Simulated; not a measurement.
# CaF6Pd, PBE: a self-consistent calculation at fixed positions

Program: an electronic-structure code (development build), plane waves with its own PAW datasets. The cell is strained, with displaced atoms. It was generated, and needn't be a real material.

## Input

Lengths are in Å, energies in eV and positions fractional. Keys for the starting density, mixing and convergence are left out.

```yaml
crystal:
  lattice:
    - [2.471447, 4.449072, 0.058179]
    - [-2.545946, 4.492084, 0.030008]
    - [-2.494715, 1.559405, 4.855503]
  atoms:
    - { symbol: Ca, position: [0.531959, 0.980472, 0.49468] }
    - { symbol: F, position: [0.210337, 0.855279, 0.775202] }
    - { symbol: F, position: [0.93259, 0.456482, 0.789397] }
    - { symbol: F, position: [0.641428, 0.126126, 0.798297] }
    - { symbol: F, position: [0.696831, 0.215602, 0.171876] }
    - { symbol: F, position: [0.085082, 0.54335, 0.186303] }
    - { symbol: F, position: [0.371968, 0.925325, 0.188183] }
    - { symbol: Pd, position: [0.024377, 0.942183, 0.985521] }
kpoints:
  mp_grid: { grid: [4, 5, 4], shift: [0.0, 0.5, 0.5] }
magnetization:
  spin_polarized: false
scf:
  occupations: { method: fermi_dirac }
  lower_state_search: "off"
hamiltonian:
  pseudopotentials: { kind: paw }
  xc: pbe
basis:
  ecutwfc: 420
```

## Result

- Free energy: -13636.6952 eV per cell, -1704.5869 eV per atom (its zero depends on the PAW datasets)
- Energy extrapolated to zero smearing: -13636.6951 eV per cell
- Valence electrons: 70
- k-points at the start of the run: 40
- Spin: not polarised

Electrons near each atom are the smooth valence density's integral over a sphere (radii in Å: Ca 1.40, F 0.96, Pd 1.40). The spheres may overlap, only waves up to 11 Å⁻¹ are summed, and the values aren't ionic charges.

| Atom | Electrons |
|---|---|
| Ca 1 | 8.70 |
| F 2 | 7.05 |
| F 3 | 6.68 |
| F 4 | 6.78 |
| F 5 | 6.69 |
| F 6 | 6.87 |
| F 7 | 6.68 |
| Pd 8 | 19.58 |

Long-wave Fourier components of the smooth valence density, as its integral over the cell times exp(-iG·r), in electrons:

| h k l | d, Å | Re | Im |
|---|---|---|---|
| 0 0 1 | 4.854 | 19.6 | 2.13 |
| 1 1 0 | 4.249 | 7.23 | 4.84 |
| 0 1 1 | 4.218 | 6.02 | 3.94 |
| 1 0 0 | 4.184 | 8.93 | -0.97 |
| 1 1 1 | 3.843 | 21.2 | 7.49 |
| 0 1 0 | 3.770 | 21.7 | 2.65 |
| 1 0 -1 | 3.699 | 21.7 | -7.80 |
| 1 0 1 | 2.817 | 13.4 | 2.81 |
| 0 1 2 | 2.807 | 12.2 | 7.21 |
| 1 1 -1 | 2.796 | 14.3 | -0.19 |
| 1 2 1 | 2.581 | -2.85 | 8.31 |
| 2 1 0 | 2.543 | 0.15 | -0.51 |
| 1 -1 -1 | 2.508 | 0.33 | -8.91 |
| 1 1 2 | 2.462 | 4.39 | 3.74 |

This state isn't known to be the ground state.
